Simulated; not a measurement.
# Pr2Br6, r2SCAN +U: a self-consistent calculation at fixed positions

Program: an electronic-structure code (development build), plane waves with its own PAW datasets. The cell is a known structure type with other elements put in, at an estimated volume. It was generated, and needn't be a real material.

## Input

Lengths are in Å, energies in eV and positions fractional. Keys for the starting density, mixing and convergence are left out.

```yaml
crystal:
  lattice:
    - [7.7929443, 0.0, 0.0]
    - [-3.89647215, 6.74889292, 0.0]
    - [0.0, 0.0, 4.34470192]
  atoms:
    - { symbol: Pr, position: [0.3333, 0.6667, 0.25] }
    - { symbol: Pr, position: [0.6666, 0.3333, 0.75] }
    - { symbol: Br, position: [0.39, 0.3027, 0.25] }
    - { symbol: Br, position: [0.0873, 0.39, 0.75] }
    - { symbol: Br, position: [0.6973, 0.0873, 0.25] }
    - { symbol: Br, position: [0.61, 0.6973, 0.75] }
    - { symbol: Br, position: [0.9127, 0.61, 0.25] }
    - { symbol: Br, position: [0.3027, 0.9127, 0.75] }
kpoints:
  mp_grid: { grid: [3, 3, 4], shift: [0.0, 0.0, 0.0] }
magnetization:
  spin_polarized: false
scf:
  occupations: { method: fermi_dirac, width: 0.0253 }
hamiltonian:
  pseudopotentials: { kind: paw }
  xc: r2scan
  hubbard:
    projectors: all-electron-ortho-atomic
    sites: [{ species: Pr, l: f, u_eff: 3.76 }]
basis:
  ecutwfc: 500
```

## Result

- Free energy: -30667.3370 eV per cell, -3833.4171 eV per atom (its zero depends on the PAW datasets)
- Energy extrapolated to zero smearing: -30667.3370 eV per cell
- Valence electrons: 68
- k-points at the start of the run: 19 (the crystal's symmetry wasn't imposed)
- Spin: not polarised

Electrons near each atom are the smooth valence density's integral over a sphere (radii in Å: Pr 1.40, Br 1.40). The spheres may overlap, only waves up to 11 Å⁻¹ are summed, and the values aren't ionic charges.

| Atom | Electrons |
|---|---|
| Pr 1 | 10.26 |
| Pr 2 | 10.26 |
| Br 3 | 6.19 |
| Br 4 | 6.19 |
| Br 5 | 6.19 |
| Br 6 | 6.19 |
| Br 7 | 6.19 |
| Br 8 | 6.19 |

Eigenvalues of the Hubbard occupation matrices (for one spin):

- Pr 1 4f: 0.01 0.01 0.01 0.01 0.01 0.01 1.00
- Pr 2 4f: 0.01 0.01 0.01 0.01 0.01 0.01 1.00

Long-wave Fourier components of the smooth valence density, as its integral over the cell times exp(-iG·r), in electrons:

| h k l | d, Å | Re | Im |
|---|---|---|---|
| 0 1 0 | 6.749 | -13.3 | 0.00 |
| 1 0 0 | 6.749 | -13.3 | 0.00 |
| 1 -1 0 | 6.749 | -13.3 | 0.00 |
| 1 1 0 | 3.897 | 5.56 | 0.00 |
| 1 -2 0 | 3.897 | 5.56 | 0.00 |
| 2 -1 0 | 3.897 | 5.56 | 0.01 |
| 0 1 1 | 3.653 | 5.56 | 0.00 |
| 0 1 -1 | 3.653 | -5.56 | 0.00 |
| 1 0 1 | 3.653 | -5.56 | 0.00 |
| 1 0 -1 | 3.653 | 5.56 | 0.01 |
| 1 -1 1 | 3.653 | 5.56 | 0.00 |
| 1 -1 -1 | 3.653 | -5.56 | -0.01 |
| 0 2 0 | 3.374 | -7.29 | 0.00 |
| 2 0 0 | 3.374 | -7.28 | 0.00 |

This state isn't known to be the ground state.
